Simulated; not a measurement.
# O2Tm2Se, a composed functional: a self-consistent calculation at fixed positions

Program: an electronic-structure code (development build), plane waves with its own PAW datasets. The cell is a known structure type with other elements put in, at an estimated volume. It was generated, and needn't be a real material.

## Input

Lengths are in Å, energies in eV and positions fractional. Keys for the starting density, mixing and convergence are left out.

```yaml
crystal:
  lattice:
    - [3.815858, 0.0, 0.0]
    - [-1.907929, 3.304631, 0.0]
    - [0.0, 0.0, 6.785424]
  atoms:
    - { symbol: O, position: [0.3333, 0.6667, 0.62] }
    - { symbol: O, position: [0.6667, 0.3333, 0.38] }
    - { symbol: Tm, position: [0.3333, 0.6667, 0.29], spin: 2.0 }
    - { symbol: Tm, position: [0.6667, 0.3333, 0.71], spin: -2.0 }
    - { symbol: Se, position: [0.0, 0.0, 0.0] }
kpoints:
  mp_grid: { grid: [5, 5, 3], shift: [0, 0, 0] }
magnetization:
  spin_polarized: true
scf:
  occupations: { method: cold, width: 0.0634 }
hamiltonian:
  pseudopotentials: { kind: paw }
  xc:
    exchange: pbe
    correlation: pbe
    exx: { coeff: 0.243, omega: 0.172 }
basis:
  ecutwfc: 420
```

## Result

- Free energy: -32437.1282 eV per cell, -6487.4256 eV per atom (its zero depends on the PAW datasets)
- Energy extrapolated to zero smearing: -32437.1282 eV per cell
- Valence electrons: 74
- k-points at the start of the run: 24
- Spin: collinear
- Total spin moment of the cell: about 0.0 μB

Electrons near each atom are the smooth valence density's integral over a sphere (radii in Å: O 0.95, Tm 1.40, Se 1.40). The spheres may overlap, only waves up to 11 Å⁻¹ are summed, and the values aren't ionic charges. The spin moments are the program's own, from other spheres that don't overlap.

| Atom | Electrons | Spin moment, μB |
|---|---|---|
| O 1 | 5.76 | 0.00 |
| O 2 | 5.76 | 0.00 |
| Tm 3 | 20.77 | 1.98 |
| Tm 4 | 20.77 | -1.98 |
| Se 5 | 15.25 | 0.00 |

Long-wave Fourier components of the smooth valence density, as the integral over the cell of the density times exp(-iG·r), in electrons:

| h k l | d, Å | Re | Im |
|---|---|---|---|
| 0 0 1 | 6.785 | -3.92 | 0.00 |
| 0 0 2 | 3.393 | -16.7 | 0.00 |
| 1 0 0 | 3.305 | -9.71 | 0.00 |
| 0 1 0 | 3.305 | -9.71 | 0.00 |
| 1 -1 0 | 3.305 | -9.74 | 0.00 |
| 0 1 1 | 2.971 | 38.7 | 0.00 |
| 0 1 -1 | 2.971 | -2.43 | 0.00 |
| 1 0 1 | 2.971 | -2.43 | 0.00 |
| 1 0 -1 | 2.971 | 38.7 | 0.00 |
| 1 -1 1 | 2.971 | 38.7 | 0.00 |
| 1 -1 -1 | 2.971 | -2.41 | 0.00 |
| 0 1 2 | 2.367 | 15.9 | 0.00 |
| 0 1 -2 | 2.367 | 25.1 | 0.00 |
| 1 0 2 | 2.367 | 25.1 | 0.00 |

This state isn't known to be the ground state. A hybrid can settle in a wrong state on a partly filled d or f shell, so these values are doubtful.
